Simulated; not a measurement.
# NO3Au2K2Na4, r2SCAN with spin-orbit coupling: a self-consistent calculation at fixed positions

Program: an electronic-structure code (development build), plane waves with its own PAW datasets. The cell is a crystal's, with a point defect. It was generated, and needn't be a real material.

## Input

Lengths are in Å, energies in eV and positions fractional. Keys for the starting density, mixing and convergence are left out.

```yaml
crystal:
  lattice:
    - [10.368139, -0.052552, 0.12716]
    - [-0.028039, 5.600523, 0.078208]
    - [0.049594, 0.057169, 4.037991]
  atoms:
    - { symbol: "N", position: [0.14109, 0.745886, 0.020378] }
    - { symbol: O, position: [0.860268, 0.247093, 0.940696] }
    - { symbol: O, position: [0.676654, 0.746919, 0.468051] }
    - { symbol: O, position: [0.351862, 0.263794, 0.527738] }
    - { symbol: Au, position: [0.99429, 0.006829, 0.010114] }
    - { symbol: Au, position: [0.496795, 0.519103, 0.478884] }
    - { symbol: K, position: [0.980021, 0.511458, 0.513383] }
    - { symbol: K, position: [0.507171, 0.011115, 0.961597] }
    - { symbol: Na, position: [0.287311, 0.450298, 0.985441] }
    - { symbol: Na, position: [0.741908, 0.587233, 0.967617] }
    - { symbol: Na, position: [0.783682, 0.060629, 0.514245] }
    - { symbol: Na, position: [0.252897, 0.904688, 0.515517] }
kpoints:
  mp_grid: { grid: [2, 3, 5], shift: [0.5, 0.0, 0.5] }
magnetization:
  noncollinear: true
  spin_orbit: true
scf:
  occupations: { method: gaussian, width: 0.0171 }
hamiltonian:
  pseudopotentials: { kind: paw_fr }
  xc: r2scan
basis:
  ecutwfc: 500
```

## Result

- Free energy: -37406.5686 eV per cell, -3117.2141 eV per atom (its zero depends on the PAW datasets)
- Energy extrapolated to zero smearing: -37406.5681 eV per cell
- Valence electrons: 115
- k-points at the start of the run: 15
- Spin: spinor wavefunctions, with every site's spin moment under 0.01 μB

Electrons near each atom are the smooth valence density's integral over a sphere (radii in Å: N 1.02, O 0.95, Au 1.40, K 1.40, Na 1.40). The spheres may overlap, only waves up to 11 Å⁻¹ are summed, and the values aren't ionic charges.

| Atom | Electrons |
|---|---|
| N 1 | 4.56 |
| O 2 | 5.66 |
| O 3 | 5.56 |
| O 4 | 5.59 |
| Au 5 | 17.99 |
| Au 6 | 17.83 |
| K 7 | 7.88 |
| K 8 | 7.84 |
| Na 9 | 8.44 |
| Na 10 | 8.40 |
| Na 11 | 8.53 |
| Na 12 | 8.35 |

Long-wave Fourier components of the smooth valence density, as its integral over the cell times exp(-iG·r), in electrons:

| h k l | d, Å | Re | Im |
|---|---|---|---|
| 1 0 0 | 10.365 | -0.07 | 3.04 |
| 0 1 0 | 5.599 | -0.99 | 3.58 |
| 2 0 0 | 5.183 | 8.88 | 11.1 |
| 1 -1 0 | 4.948 | 22.1 | 3.78 |
| 1 1 0 | 4.904 | 20.3 | 0.21 |
| 0 0 1 | 4.036 | -1.51 | 3.96 |
| 2 -1 0 | 3.824 | -20.0 | 2.54 |
| 1 0 1 | 3.793 | 22.1 | 1.28 |
| 2 1 0 | 3.783 | 21.0 | -5.10 |
| 1 0 -1 | 3.730 | 24.1 | -0.10 |
| 3 0 0 | 3.455 | 3.19 | 1.22 |
| 0 1 1 | 3.319 | 15.4 | -2.52 |
| 0 1 -1 | 3.231 | 7.72 | -4.46 |
| 2 0 1 | 3.223 | -1.12 | -5.79 |

A later search on this cell and these settings reached a state 31 meV per atom lower, so the state above isn't the ground state.
